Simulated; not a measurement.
# KCuF3, r2SCAN0: a self-consistent calculation at fixed positions

Program: an electronic-structure code (development build), plane waves with its own PAW datasets. The cell is a known structure type with other elements put in, at an estimated volume. It was generated, and needn't be a real material.

## Input

Lengths are in Å, energies in eV and positions fractional. Keys for the starting density, mixing and convergence are left out.

```yaml
crystal:
  lattice:
    - [4.017637, 0.0, 0.0]
    - [0.0, 4.017637, 0.0]
    - [0.0, 0.0, 4.017637]
  atoms:
    - { symbol: K, position: [0.0, 0.0, 0.0] }
    - { symbol: Cu, position: [0.5, 0.5, 0.5], spin: 1.0 }
    - { symbol: F, position: [0.5, 0.5, 0.0] }
    - { symbol: F, position: [0.0, 0.5, 0.5] }
    - { symbol: F, position: [0.5, 0.0, 0.5] }
kpoints:
  mp_grid: { grid: [5, 5, 5], shift: [0, 0, 0] }
magnetization:
  spin_polarized: true
scf:
  occupations: { method: fermi_dirac }
hamiltonian:
  pseudopotentials: { kind: paw }
  xc: r2scan0
basis:
  ecutwfc: 500
```

## Result

- Free energy: -10603.0436 eV per cell, -2120.6087 eV per atom (its zero depends on the PAW datasets)
- Energy extrapolated to zero smearing: -10603.0436 eV per cell
- Valence electrons: 49
- k-points at the start of the run: 10
- Spin: collinear
- Total spin moment of the cell: about 1.0 μB

Electrons near each atom are the smooth valence density's integral over a sphere (radii in Å: K 1.40, Cu 1.40, F 0.96). The spheres may overlap, only waves up to 11 Å⁻¹ are summed, and the values aren't ionic charges. The spin moments are the program's own, from other spheres that don't overlap.

| Atom | Electrons | Spin moment, μB |
|---|---|---|
| K 1 | 7.77 | 0.00 |
| Cu 2 | 18.61 | 0.89 |
| F 3 | 6.80 | 0.02 |
| F 4 | 6.80 | 0.02 |
| F 5 | 6.79 | 0.07 |

Long-wave Fourier components of the smooth valence density, as the integral over the cell of the density times exp(-iG·r), in electrons:

| h k l | d, Å | Re | Im |
|---|---|---|---|
| 0 0 1 | 4.018 | -15.8 | 0.00 |
| 0 1 0 | 4.018 | -15.9 | 0.00 |
| 1 0 0 | 4.018 | -15.8 | 0.00 |
| 0 1 1 | 2.841 | 13.4 | 0.00 |
| 0 1 -1 | 2.841 | 13.4 | 0.00 |
| 1 0 1 | 2.841 | 13.4 | 0.00 |
| 1 0 -1 | 2.841 | 13.4 | 0.00 |
| 1 1 0 | 2.841 | 13.4 | 0.00 |
| 1 -1 0 | 2.841 | 13.4 | 0.00 |
| 1 1 1 | 2.320 | 5.10 | 0.00 |
| 1 1 -1 | 2.320 | 5.10 | 0.00 |
| 1 -1 1 | 2.320 | 5.10 | 0.00 |
| 1 -1 -1 | 2.320 | 5.10 | 0.00 |
| 0 0 2 | 2.009 | 26.5 | 0.00 |

This state isn't known to be the ground state.
